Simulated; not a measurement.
# Ba2Y2Ag2Te6, r2SCAN: a self-consistent calculation at fixed positions

Program: an electronic-structure code (development build), plane waves with its own PAW datasets. The cell is strained, with displaced atoms. It was generated, and needn't be a real material.

## Input

Lengths are in Å, energies in eV and positions fractional. Keys for the starting density, mixing and convergence are left out.

```yaml
crystal:
  lattice:
    - [4.473304, 0.021686, -0.015718]
    - [2.200675, -7.366822, 0.027151]
    - [0.039795, 0.053429, -11.221717]
  atoms:
    - { symbol: Ba, position: [0.763157, 0.449855, 0.757087] }
    - { symbol: Ba, position: [0.258624, 0.469575, 0.252263] }
    - { symbol: "Y", position: [0.038653, 0.980805, 0.012194] }
    - { symbol: "Y", position: [0.98956, 0.993444, 0.492548] }
    - { symbol: Ag, position: [0.530762, 0.023519, 0.741628] }
    - { symbol: Ag, position: [0.511687, 0.944971, 0.24345] }
    - { symbol: Te, position: [0.34221, 0.266729, 0.950462] }
    - { symbol: Te, position: [0.639849, 0.731043, 0.448867] }
    - { symbol: Te, position: [0.607963, 0.706311, 0.051546] }
    - { symbol: Te, position: [0.345686, 0.270233, 0.547293] }
    - { symbol: Te, position: [0.039685, 0.850932, 0.752751] }
    - { symbol: Te, position: [0.862036, 0.183913, 0.243561] }
kpoints:
  mp_grid: { grid: [4, 3, 2], shift: [0.0, 0.5, 0.0] }
magnetization:
  spin_polarized: false
scf:
  occupations: { method: fermi_dirac }
  lower_state_search: "off"
hamiltonian:
  pseudopotentials: { kind: paw }
  xc: r2scan
basis:
  ecutwfc: 500
```

## Result

- Free energy: -76841.1504 eV per cell, -6403.4292 eV per atom (its zero depends on the PAW datasets)
- Energy extrapolated to zero smearing: -76841.1501 eV per cell
- Valence electrons: 176
- k-points at the start of the run: 14
- Spin: not polarised

Electrons near each atom are the smooth valence density's integral over a sphere (radii in Å: Ba 1.40, Y 1.40, Ag 1.40, Te 1.40). The spheres may overlap, only waves up to 11 Å⁻¹ are summed, and the values aren't ionic charges.

| Atom | Electrons |
|---|---|
| Ba 1 | 7.33 |
| Ba 2 | 7.40 |
| Y 3 | 8.80 |
| Y 4 | 8.77 |
| Ag 5 | 18.33 |
| Ag 6 | 18.11 |
| Te 7 | 14.26 |
| Te 8 | 14.25 |
| Te 9 | 14.26 |
| Te 10 | 14.26 |
| Te 11 | 14.45 |
| Te 12 | 14.37 |

Long-wave Fourier components of the smooth valence density, as its integral over the cell times exp(-iG·r), in electrons:

| h k l | d, Å | Re | Im |
|---|---|---|---|
| 0 0 1 | 11.221 | 0.86 | -1.80 |
| 0 1 0 | 7.377 | 42.5 | -1.17 |
| 0 1 -1 | 6.191 | -4.10 | -3.17 |
| 0 1 1 | 6.138 | 0.41 | 3.66 |
| 0 0 2 | 5.611 | -13.4 | -3.18 |
| 0 1 -2 | 4.486 | -22.1 | 4.35 |
| 0 1 2 | 4.446 | -23.4 | -1.25 |
| 1 0 0 | 4.292 | -27.3 | 5.77 |
| 1 1 0 | 4.269 | -25.1 | 1.06 |
| 1 0 1 | 4.022 | 9.82 | 1.98 |
| 1 0 -1 | 3.996 | -11.5 | -8.59 |
| 1 1 1 | 3.995 | -16.5 | -6.97 |
| 1 1 -1 | 3.985 | 24.1 | -2.76 |
| 0 0 3 | 3.740 | -2.44 | -3.00 |

This state isn't known to be the ground state.
